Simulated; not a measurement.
# PbOSr3, PBE with spin-orbit coupling: a self-consistent calculation at fixed positions

Program: an electronic-structure code (development build), plane waves with its own PAW datasets. The cell is strained, with displaced atoms. It was generated, and needn't be a real material.

## Input

Lengths are in Å, energies in eV and positions fractional. Keys for the starting density, mixing and convergence are left out.

```yaml
crystal:
  lattice:
    - [5.026123, -0.000902, 0.135905]
    - [-0.000902, 5.436788, 0.016364]
    - [0.135905, 0.016364, 5.257184]
  atoms:
    - { symbol: Pb, position: [0.985485, 0.951493, 0.008253] }
    - { symbol: O, position: [0.494399, 0.553724, 0.473625] }
    - { symbol: Sr, position: [0.989562, 0.515983, 0.477835] }
    - { symbol: Sr, position: [0.525267, 0.044466, 0.540816] }
    - { symbol: Sr, position: [0.554543, 0.494881, 0.057911] }
kpoints:
  mp_grid: { grid: [4, 4, 4], shift: [0.0, 0.0, 0.0] }
magnetization:
  noncollinear: true
  spin_orbit: true
scf:
  occupations: { method: fermi_dirac, width: 0.0388 }
hamiltonian:
  pseudopotentials: { kind: paw_fr }
  xc: pbe
basis:
  ecutwfc: 420
```

## Result

- Free energy: -23150.8140 eV per cell, -4630.1628 eV per atom (its zero depends on the PAW datasets)
- Energy extrapolated to zero smearing: -23150.8136 eV per cell
- Valence electrons: 50
- k-points at the start of the run: 36
- Spin: spinor wavefunctions, with every site's spin moment under 0.01 μB

Electrons near each atom are the smooth valence density's integral over a sphere (radii in Å: Pb 1.40, O 0.95, Sr 1.40). The spheres may overlap, only waves up to 11 Å⁻¹ are summed, and the values aren't ionic charges.

| Atom | Electrons |
|---|---|
| Pb 1 | 12.16 |
| O 2 | 5.63 |
| Sr 3 | 8.10 |
| Sr 4 | 8.04 |
| Sr 5 | 8.19 |

Long-wave Fourier components of the smooth valence density, as the integral over the cell of the density times exp(-iG·r), in electrons:

| h k l | d, Å | Re | Im |
|---|---|---|---|
| 0 1 0 | 5.437 | -2.02 | 3.80 |
| 0 0 1 | 5.252 | -1.63 | -3.33 |
| 1 0 0 | 5.021 | -1.11 | 4.82 |
| 0 1 1 | 3.789 | 9.42 | 6.56 |
| 0 1 -1 | 3.766 | 7.68 | -2.77 |
| 1 0 1 | 3.729 | 9.47 | 1.69 |
| 1 -1 0 | 3.690 | 7.73 | -3.74 |
| 1 1 0 | 3.688 | 7.87 | 2.85 |
| 1 0 -1 | 3.537 | 8.10 | 1.39 |
| 1 1 1 | 3.081 | 14.7 | -2.30 |
| 1 -1 1 | 3.070 | 16.1 | -6.81 |
| 1 -1 -1 | 2.971 | 16.2 | -0.36 |
| 1 1 -1 | 2.959 | 16.0 | 3.89 |
| 0 2 0 | 2.718 | 20.4 | -1.63 |

This state isn't known to be the ground state.
